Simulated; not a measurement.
# Ir8Ti4C2S2, PBE: a self-consistent calculation at fixed positions

Program: an electronic-structure code (development build), plane waves with its own PAW datasets. The cell is a stack of two films. It was generated, and needn't be a real material.

## Input

Lengths are in Å, energies in eV and positions fractional. Keys for the starting density, mixing and convergence are left out.

```yaml
crystal:
  lattice:
    - [2.902716, -0.020747, -0.004923]
    - [1.469325, -2.538774, -0.013561]
    - [-0.048273, 0.125676, 29.001428]
  atoms:
    - { symbol: Ir, position: [0.410557, 0.140638, 0.035615] }
    - { symbol: Ir, position: [0.844827, 0.412243, 0.09782] }
    - { symbol: Ir, position: [0.19152, 0.721436, 0.1631] }
    - { symbol: Ir, position: [0.452181, 0.08137, 0.219503] }
    - { symbol: Ir, position: [0.849634, 0.37214, 0.291716] }
    - { symbol: Ir, position: [0.136002, 0.759955, 0.352418] }
    - { symbol: Ir, position: [0.510666, 0.096728, 0.414544] }
    - { symbol: Ir, position: [0.8884, 0.372807, 0.478036] }
    - { symbol: Ti, position: [0.776734, 0.705202, 0.55172] }
    - { symbol: Ti, position: [0.164697, 0.067365, 0.781937] }
    - { symbol: Ti, position: [0.821727, 0.701631, 0.689511] }
    - { symbol: Ti, position: [0.152518, 0.063763, 0.91221] }
    - { symbol: C, position: [0.50029, 0.324719, 0.957373] }
    - { symbol: C, position: [0.469559, 0.358126, 0.731363] }
    - { symbol: S, position: [0.246151, 0.033102, 0.618201] }
    - { symbol: S, position: [0.810645, 0.715636, 0.851422] }
kpoints:
  mp_grid: { grid: [7, 7, 1], shift: [0.5, 0.5, 0.0] }
magnetization:
  spin_polarized: false
scf:
  occupations: { method: gaussian, width: 0.0417 }
  lower_state_search: "off"
hamiltonian:
  pseudopotentials: { kind: paw }
  xc: pbe
basis:
  ecutwfc: 420
```

## Result

- Free energy: -107779.9112 eV per cell, -6736.2444 eV per atom (its zero depends on the PAW datasets)
- Energy extrapolated to zero smearing: -107779.9031 eV per cell
- Valence electrons: 204
- k-points at the start of the run: 25
- Spin: not polarised

Electrons near each atom are the smooth valence density's integral over a sphere (radii in Å: Ir 1.40, Ti 1.40, C 1.06, S 1.32). The spheres may overlap, only waves up to 11 Å⁻¹ are summed, and the values aren't ionic charges.

| Atom | Electrons |
|---|---|
| Ir 1 | 16.16 |
| Ir 2 | 16.61 |
| Ir 3 | 16.90 |
| Ir 4 | 16.70 |
| Ir 5 | 16.46 |
| Ir 6 | 16.78 |
| Ir 7 | 16.67 |
| Ir 8 | 16.37 |
| Ti 9 | 11.36 |
| Ti 10 | 11.22 |
| Ti 11 | 11.49 |
| Ti 12 | 11.59 |
| C 13 | 3.57 |
| C 14 | 3.96 |
| S 15 | 5.52 |
| S 16 | 5.63 |

Long-wave Fourier components of the smooth valence density, as its integral over the cell times exp(-iG·r), in electrons:

| h k l | d, Å | Re | Im |
|---|---|---|---|
| 0 0 1 | 29.000 | -4.16 | -38.7 |
| 0 0 2 | 14.500 | -3.94 | 0.33 |
| 0 0 3 | 9.667 | -5.46 | -17.9 |
| 0 0 4 | 7.250 | -0.47 | 3.32 |
| 0 0 5 | 5.800 | -8.95 | 1.28 |
| 0 0 6 | 4.833 | -5.41 | -9.52 |
| 0 0 7 | 4.143 | -8.79 | -11.3 |
| 0 0 8 | 3.625 | -17.6 | -9.82 |
| 0 0 9 | 3.222 | 6.61 | -12.4 |
| 0 0 10 | 2.900 | 9.13 | 3.19 |
| 0 0 11 | 2.636 | -3.60 | -9.84 |
| 1 1 0 | 2.533 | -19.1 | -16.1 |
| 0 1 0 | 2.528 | 6.87 | -9.62 |
| 1 1 -1 | 2.525 | -0.98 | 4.28 |

This state isn't known to be the ground state.
